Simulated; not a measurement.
# ReO6Sr2Zn, r2SCAN +U: a self-consistent calculation at fixed positions

Program: an electronic-structure code (development build), plane waves with its own PAW datasets. The cell is a slab in vacuum. It was generated, and needn't be a real material.

## Input

Lengths are in Å, energies in eV and positions fractional. Keys for the starting density, mixing and convergence are left out.

```yaml
crystal:
  lattice:
    - [5.666521, 0.0, 0.0]
    - [-0.002274, -5.487752, 0.0]
    - [0.0, 0.0, 19.10146283]
  atoms:
    - { symbol: Re, position: [0.878985, 0.895179, 0.55159749] }
    - { symbol: O, position: [0.390376, 0.379318, 0.44585548] }
    - { symbol: O, position: [0.888824, 0.86226, 0.45109459] }
    - { symbol: O, position: [0.664936, 0.62096, 0.54963607] }
    - { symbol: O, position: [0.158053, 0.686802, 0.54619966] }
    - { symbol: O, position: [0.09305, 0.164128, 0.54739279] }
    - { symbol: O, position: [0.586329, 0.085683, 0.54830475] }
    - { symbol: Sr, position: [0.392412, 0.868953, 0.4449921] }
    - { symbol: Sr, position: [0.876046, 0.37742, 0.44837857] }
    - { symbol: Zn, position: [0.369465, 0.38726, 0.5550079] }
kpoints:
  mp_grid: { grid: [3, 4, 1], shift: [0.0, 0.0, 0.0] }
magnetization:
  spin_polarized: true
scf:
  occupations: { method: fermi_dirac }
hamiltonian:
  pseudopotentials: { kind: paw }
  xc: r2scan
  hubbard:
    projectors: all-electron-ortho-atomic
    sites:
      - { species: Re, l: d, u_eff: 1.39 }
      - { species: O, l: p, u_eff: 2.0 }
efield:
  axis: 3
  dipole_correction: true
  amplitude: -0.041
basis:
  ecutwfc: 500
```

## Result

- Free energy: -24724.5915 eV per cell, -2472.4592 eV per atom (its zero depends on the PAW datasets)
- Energy extrapolated to zero smearing: -24724.5868 eV per cell
- Valence electrons: 83
- k-points at the start of the run: 7
- Spin: collinear
- Total spin moment of the cell: about 1.0 μB

Electrons near each atom are the smooth valence density's integral over a sphere (radii in Å: Re 1.40, O 0.95, Sr 1.40, Zn 1.40). The spheres may overlap, only waves up to 11 Å⁻¹ are summed, and the values aren't ionic charges. The spin moments are the program's own, from other spheres that don't overlap.

| Atom | Electrons | Spin moment, μB |
|---|---|---|
| Re 1 | 14.07 | 0.43 |
| O 2 | 5.60 | 0.00 |
| O 3 | 5.70 | 0.01 |
| O 4 | 5.70 | 0.00 |
| O 5 | 5.72 | 0.09 |
| O 6 | 5.74 | -0.01 |
| O 7 | 5.70 | 0.09 |
| Sr 8 | 7.98 | 0.00 |
| Sr 9 | 7.97 | 0.00 |
| Zn 10 | 11.46 | 0.00 |

Long-wave Fourier components of the smooth valence density, as its integral over the cell times exp(-iG·r), in electrons:

| h k l | d, Å | Re | Im |
|---|---|---|---|
| 0 0 1 | 19.102 | -77.7 | 5.69 |
| 0 0 2 | 9.551 | 63.1 | -10.8 |
| 0 0 3 | 6.367 | -42.2 | 14.6 |
| 1 0 0 | 5.667 | 0.83 | 0.96 |
| 0 1 0 | 5.488 | 1.98 | 2.40 |
| 1 0 1 | 5.433 | -1.12 | -0.22 |
| 1 0 -1 | 5.433 | -0.75 | -1.71 |
| 0 1 1 | 5.274 | -2.22 | -1.30 |
| 0 1 -1 | 5.274 | -1.63 | -3.29 |
| 1 0 2 | 4.873 | 1.40 | -0.27 |
| 1 0 -2 | 4.873 | 0.98 | 2.22 |
| 0 0 4 | 4.775 | 19.1 | -16.8 |
| 0 1 2 | 4.758 | 2.23 | 0.24 |
| 0 1 -2 | 4.758 | 1.29 | 3.78 |

This state isn't known to be the ground state.
